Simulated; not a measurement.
# B2Lu, PBE: a self-consistent calculation at fixed positions

Program: an electronic-structure code (development build), plane waves with its own PAW datasets. The cell matches entry 1510749 of the Crystallography Open Database, at 1.034 times its volume per atom.

## Input

Lengths are in Å, energies in eV and positions fractional. Keys for the starting density, mixing and convergence are left out.

```yaml
crystal:
  lattice:
    - [3.280439, 0.0, 0.0]
    - [-1.640219, 2.840944, 0.0]
    - [0.0, 0.0, 3.747498]
  atoms:
    - { symbol: B, position: [0.3333, 0.6667, 0.5] }
    - { symbol: B, position: [0.6666, 0.3333, 0.5] }
    - { symbol: Lu, position: [0.0, 0.0, 0.0] }
kpoints:
  mp_grid: { grid: [6, 6, 5], shift: [0.0, 0.0, 0.5] }
magnetization:
  spin_polarized: false
scf:
  occupations: { method: fermi_dirac }
  lower_state_search: "off"
hamiltonian:
  pseudopotentials: { kind: paw }
  xc: pbe
basis:
  ecutwfc: 420
```

## Result

- Free energy: -15046.3014 eV per cell, -5015.4338 eV per atom (its zero depends on the PAW datasets)
- Energy extrapolated to zero smearing: -15046.2895 eV per cell
- Valence electrons: 31
- k-points at the start of the run: 39
- Spin: not polarised

Electrons near each atom are the smooth valence density's integral over a sphere (radii in Å: B 1.15, Lu 1.40). The spheres may overlap, only waves up to 11 Å⁻¹ are summed, and the values aren't ionic charges.

| Atom | Electrons |
|---|---|
| B 1 | 2.97 |
| B 2 | 2.97 |
| Lu 3 | 23.14 |

Long-wave Fourier components of the smooth valence density, as its integral over the cell times exp(-iG·r), in electrons:

| h k l | d, Å | Re | Im |
|---|---|---|---|
| 0 0 1 | 3.748 | 15.6 | 0.00 |
| 0 1 0 | 2.841 | 15.3 | 0.00 |
| 1 0 0 | 2.841 | 15.3 | 0.00 |
| 1 -1 0 | 2.841 | 15.3 | 0.00 |
| 0 1 1 | 2.264 | 14.8 | 0.00 |
| 0 1 -1 | 2.264 | 14.8 | 0.00 |
| 1 0 1 | 2.264 | 14.9 | 0.00 |
| 1 0 -1 | 2.264 | 14.9 | 0.00 |
| 1 -1 1 | 2.264 | 14.9 | 0.00 |
| 1 -1 -1 | 2.264 | 14.9 | 0.00 |
| 0 0 2 | 1.874 | 12.3 | 0.00 |
| 1 1 0 | 1.640 | 10.0 | 0.00 |
| 1 -2 0 | 1.640 | 10.0 | 0.00 |
| 2 -1 0 | 1.640 | 10.0 | 0.00 |

This state isn't known to be the ground state.
